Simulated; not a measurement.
# Yb2Co4, RPBE: a self-consistent calculation at fixed positions

Program: an electronic-structure code (development build), plane waves with its own PAW datasets. The cell is strained, with displaced atoms. It was generated, and needn't be a real material.

## Input

Lengths are in Å, energies in eV and positions fractional. Keys for the starting density, mixing and convergence are left out.

```yaml
crystal:
  lattice:
    - [-0.058838, 3.397135, 3.502087]
    - [3.704982, -0.235444, 3.678693]
    - [3.566289, 3.435048, -0.096751]
  atoms:
    - { symbol: Yb, position: [0.003501, 0.010392, 0.984773] }
    - { symbol: Yb, position: [0.25059, 0.253975, 0.246557] }
    - { symbol: Co, position: [0.630709, 0.634362, 0.630769] }
    - { symbol: Co, position: [0.124425, 0.63239, 0.622453] }
    - { symbol: Co, position: [0.63386, 0.628592, 0.113961] }
    - { symbol: Co, position: [0.614374, 0.131522, 0.626799] }
kpoints:
  mp_grid: { grid: [5, 4, 4], shift: [0.0, 0.5, 0.5] }
magnetization:
  spin_polarized: false
scf:
  occupations: { method: methfessel_paxton, width: 0.0107 }
  lower_state_search: "off"
hamiltonian:
  pseudopotentials: { kind: paw }
  xc: rpbe
basis:
  ecutwfc: 420
```

## Result

- Free energy: -48137.9018 eV per cell, -8022.9836 eV per atom (its zero depends on the PAW datasets)
- Energy extrapolated to zero smearing: -48137.9018 eV per cell
- Valence electrons: 116
- k-points at the start of the run: 40
- Spin: not polarised

Electrons near each atom are the smooth valence density's integral over a sphere (radii in Å: Yb 1.40, Co 1.39). The spheres may overlap, only waves up to 11 Å⁻¹ are summed, and the values aren't ionic charges.

| Atom | Electrons |
|---|---|
| Yb 1 | 22.21 |
| Yb 2 | 22.21 |
| Co 3 | 16.75 |
| Co 4 | 16.73 |
| Co 5 | 16.73 |
| Co 6 | 16.73 |

Long-wave Fourier components of the smooth valence density, as the integral over the cell of the density times exp(-iG·r), in electrons:

| h k l | d, Å | Re | Im |
|---|---|---|---|
| 0 1 0 | 4.383 | -0.67 | 0.66 |
| 0 0 1 | 4.166 | 0.23 | 4.02 |
| 1 0 0 | 4.105 | -0.89 | 0.96 |
| 1 1 1 | 4.013 | -0.02 | -2.20 |
| 0 1 1 | 3.660 | -1.66 | 0.68 |
| 1 1 0 | 3.630 | -2.21 | -0.96 |
| 1 0 1 | 3.522 | -0.72 | 1.04 |
| 0 1 -1 | 2.629 | 29.9 | -2.68 |
| 1 -1 0 | 2.609 | 29.9 | -0.99 |
| 1 2 1 | 2.602 | 30.0 | -0.03 |
| 1 0 -1 | 2.554 | 29.4 | 0.38 |
| 1 1 2 | 2.473 | 28.8 | 2.81 |
| 2 1 1 | 2.438 | 28.5 | 1.96 |
| 0 2 1 | 2.260 | 31.1 | 25.1 |

This state isn't known to be the ground state. Spin polarisation was switched off, and a magnetic state may lie much lower.
